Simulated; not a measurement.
# Mg4Se4, r2SCAN with spin-orbit coupling: a self-consistent calculation at fixed positions

Program: an electronic-structure code (development build), plane waves with its own PAW datasets. The cell is strained, with displaced atoms. It was generated, and needn't be a real material.

## Input

Lengths are in Å, energies in eV and positions fractional. Keys for the starting density, mixing and convergence are left out.

```yaml
crystal:
  lattice:
    - [-2.716356, 0.096973, 2.81851]
    - [2.832962, -5.852098, 2.741171]
    - [2.589297, 5.802379, 2.885397]
  atoms:
    - { symbol: Mg, position: [0.010037, 0.999639, 0.002649] }
    - { symbol: Mg, position: [0.001827, 0.487147, 0.496982] }
    - { symbol: Mg, position: [0.497067, 0.008956, 0.504131] }
    - { symbol: Mg, position: [0.508938, 0.504498, 0.010097] }
    - { symbol: Se, position: [0.989192, 0.253019, 0.764001] }
    - { symbol: Se, position: [0.994157, 0.754191, 0.252111] }
    - { symbol: Se, position: [0.492046, 0.249742, 0.244713] }
    - { symbol: Se, position: [0.504061, 0.75353, 0.769132] }
kpoints:
  mp_grid: { grid: [5, 3, 3], shift: [0.5, 0.5, 0.0] }
magnetization:
  noncollinear: true
  spin_orbit: true
scf:
  occupations: { method: fermi_dirac }
hamiltonian:
  pseudopotentials: { kind: paw_fr }
  xc: r2scan
basis:
  ecutwfc: 500
```

## Result

- Free energy: -29615.9485 eV per cell, -3701.9936 eV per atom (its zero depends on the PAW datasets)
- Energy extrapolated to zero smearing: -29615.9485 eV per cell
- Valence electrons: 104
- k-points at the start of the run: 23
- Spin: spinor wavefunctions, with every site's spin moment under 0.01 μB

Electrons near each atom are the smooth valence density's integral over a sphere (radii in Å: Mg 1.40, Se 1.40). The spheres may overlap, only waves up to 11 Å⁻¹ are summed, and the values aren't ionic charges.

| Atom | Electrons |
|---|---|
| Mg 1 | 8.78 |
| Mg 2 | 8.69 |
| Mg 3 | 8.69 |
| Mg 4 | 8.77 |
| Se 5 | 15.15 |
| Se 6 | 15.15 |
| Se 7 | 15.17 |
| Se 8 | 15.13 |

Long-wave Fourier components of the smooth valence density, as its integral over the cell times exp(-iG·r), in electrons:

| h k l | d, Å | Re | Im |
|---|---|---|---|
| 0 1 0 | 6.527 | 0.48 | -0.91 |
| 0 0 1 | 6.444 | 3.35 | -0.78 |
| 0 1 -1 | 5.822 | -0.05 | 0.82 |
| 1 0 0 | 3.908 | -0.02 | 0.73 |
| 0 1 1 | 3.904 | 0.07 | 1.54 |
| 0 2 -1 | 3.495 | -2.21 | -0.24 |
| 0 1 -2 | 3.457 | 1.55 | -0.70 |
| 1 0 1 | 3.431 | -2.18 | 0.27 |
| 1 1 0 | 3.359 | -0.70 | -1.29 |
| 1 -1 0 | 3.347 | 0.42 | -0.57 |
| 1 -1 1 | 3.321 | -17.5 | -1.56 |
| 0 2 0 | 3.263 | -17.3 | 1.52 |
| 1 0 -1 | 3.259 | 0.32 | 0.23 |
| 0 0 2 | 3.222 | -16.5 | 3.05 |

This state isn't known to be the ground state.
